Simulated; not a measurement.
# Rb, r2SCAN: a self-consistent calculation at fixed positions

Program: an electronic-structure code (development build), plane waves with its own PAW datasets. The cell matches entry 9012875 of the Crystallography Open Database, at 1.046 times its volume per atom.

## Input

Lengths are in Å, energies in eV and positions fractional. Keys for the starting density, mixing and convergence are left out.

```yaml
crystal:
  lattice:
    - [-2.85164932, 2.85164932, 2.85164932]
    - [2.85164932, -2.85164932, 2.85164932]
    - [2.85164932, 2.85164932, -2.85164932]
  atoms:
    - { symbol: Rb, position: [0.0, 0.0, 0.0] }
kpoints:
  mp_grid: { grid: [5, 5, 5], shift: [0.0, 0.0, 0.0] }
magnetization:
  spin_polarized: false
scf:
  occupations: { method: fermi_dirac }
  lower_state_search: "off"
hamiltonian:
  pseudopotentials: { kind: paw }
  xc: r2scan
basis:
  ecutwfc: 500
```

## Result

- Free energy: -3278.0171 eV per cell, -3278.0171 eV per atom (its zero depends on the PAW datasets)
- Energy extrapolated to zero smearing: -3278.0026 eV per cell
- Valence electrons: 9
- k-points at the start of the run: 10
- Spin: not polarised

Electrons near each atom are the smooth valence density's integral over a sphere (radii in Å: Rb 1.40). The spheres may overlap, only waves up to 11 Å⁻¹ are summed, and the values aren't ionic charges.

| Atom | Electrons |
|---|---|
| Rb 1 | 7.43 |

Long-wave Fourier components of the smooth valence density, as its integral over the cell times exp(-iG·r), in electrons:

| h k l | d, Å | Re | Im |
|---|---|---|---|
| 0 0 1 | 4.033 | 5.54 | 0.00 |
| 0 1 0 | 4.033 | 5.54 | 0.00 |
| 0 1 -1 | 4.033 | 5.54 | 0.00 |
| 1 0 0 | 4.033 | 5.54 | 0.00 |
| 1 0 -1 | 4.033 | 5.54 | 0.00 |
| 1 -1 0 | 4.033 | 5.54 | 0.00 |
| 1 1 -1 | 2.852 | 3.93 | 0.00 |
| 1 -1 1 | 2.852 | 3.93 | 0.00 |
| 1 -1 -1 | 2.852 | 3.93 | 0.00 |
| 0 1 1 | 2.328 | 2.75 | 0.00 |
| 0 1 -2 | 2.328 | 2.75 | 0.00 |
| 0 2 -1 | 2.328 | 2.75 | 0.00 |
| 1 0 1 | 2.328 | 2.75 | 0.00 |
| 1 0 -2 | 2.328 | 2.75 | 0.00 |

This state isn't known to be the ground state.
